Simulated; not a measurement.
# BaSiGeH, r2SCAN: a self-consistent calculation at fixed positions

Program: an electronic-structure code (development build), plane waves with its own PAW datasets. The cell is a known structure type with other elements put in, at an estimated volume. It was generated, and needn't be a real material.

## Input

Lengths are in Å, energies in eV and positions fractional. Keys for the starting density, mixing and convergence are left out.

```yaml
crystal:
  lattice:
    - [2.188193, 3.790059, 0.0]
    - [-2.188193, 3.790059, 0.0]
    - [0.0, 0.0, 5.253931]
  atoms:
    - { symbol: Ba, position: [0.0, 0.0, 0.0] }
    - { symbol: Si, position: [0.66667, 0.66666, 0.5395] }
    - { symbol: Ge, position: [0.33333, 0.33334, 0.4551] }
    - { symbol: H, position: [0.66667, 0.66666, 0.8703] }
kpoints:
  mp_grid: { grid: [5, 5, 4], shift: [0.0, 0.0, 0.5] }
magnetization:
  spin_polarized: false
scf:
  occupations: { method: methfessel_paxton, width: 0.1823 }
  lower_state_search: "off"
hamiltonian:
  pseudopotentials: { kind: paw }
  xc: r2scan
basis:
  ecutwfc: 500
```

## Result

- Free energy: -10923.7939 eV per cell, -2730.9485 eV per atom (its zero depends on the PAW datasets)
- Energy extrapolated to zero smearing: -10923.7914 eV per cell
- Valence electrons: 29
- k-points at the start of the run: 14
- Spin: not polarised

Electrons near each atom are the smooth valence density's integral over a sphere (radii in Å: Ba 1.40, Si 1.40, Ge 1.40, H 0.66). The spheres may overlap, only waves up to 11 Å⁻¹ are summed, and the values aren't ionic charges.

| Atom | Electrons |
|---|---|
| Ba 1 | 7.36 |
| Si 2 | 3.27 |
| Ge 3 | 12.97 |
| H 4 | 0.68 |

Long-wave Fourier components of the smooth valence density, as its integral over the cell times exp(-iG·r), in electrons:

| h k l | d, Å | Re | Im |
|---|---|---|---|
| 0 0 1 | 5.254 | -7.04 | -2.12 |
| 0 1 0 | 3.790 | -1.92 | -7.27 |
| 1 0 0 | 3.790 | -1.92 | -7.27 |
| 1 1 0 | 3.790 | -1.92 | 7.27 |
| 0 1 1 | 3.074 | 5.47 | 8.67 |
| 0 1 -1 | 3.074 | 11.6 | 6.67 |
| 1 0 1 | 3.074 | 5.47 | 8.67 |
| 1 0 -1 | 3.074 | 11.6 | 6.67 |
| 1 1 1 | 3.074 | 11.6 | -6.67 |
| 1 1 -1 | 3.074 | 5.47 | -8.67 |
| 0 0 2 | 2.627 | 10.5 | 5.09 |
| 1 2 0 | 2.188 | 9.98 | 0.00 |
| 1 -1 0 | 2.188 | 9.98 | 0.00 |
| 2 1 0 | 2.188 | 9.98 | 0.00 |

This state isn't known to be the ground state.
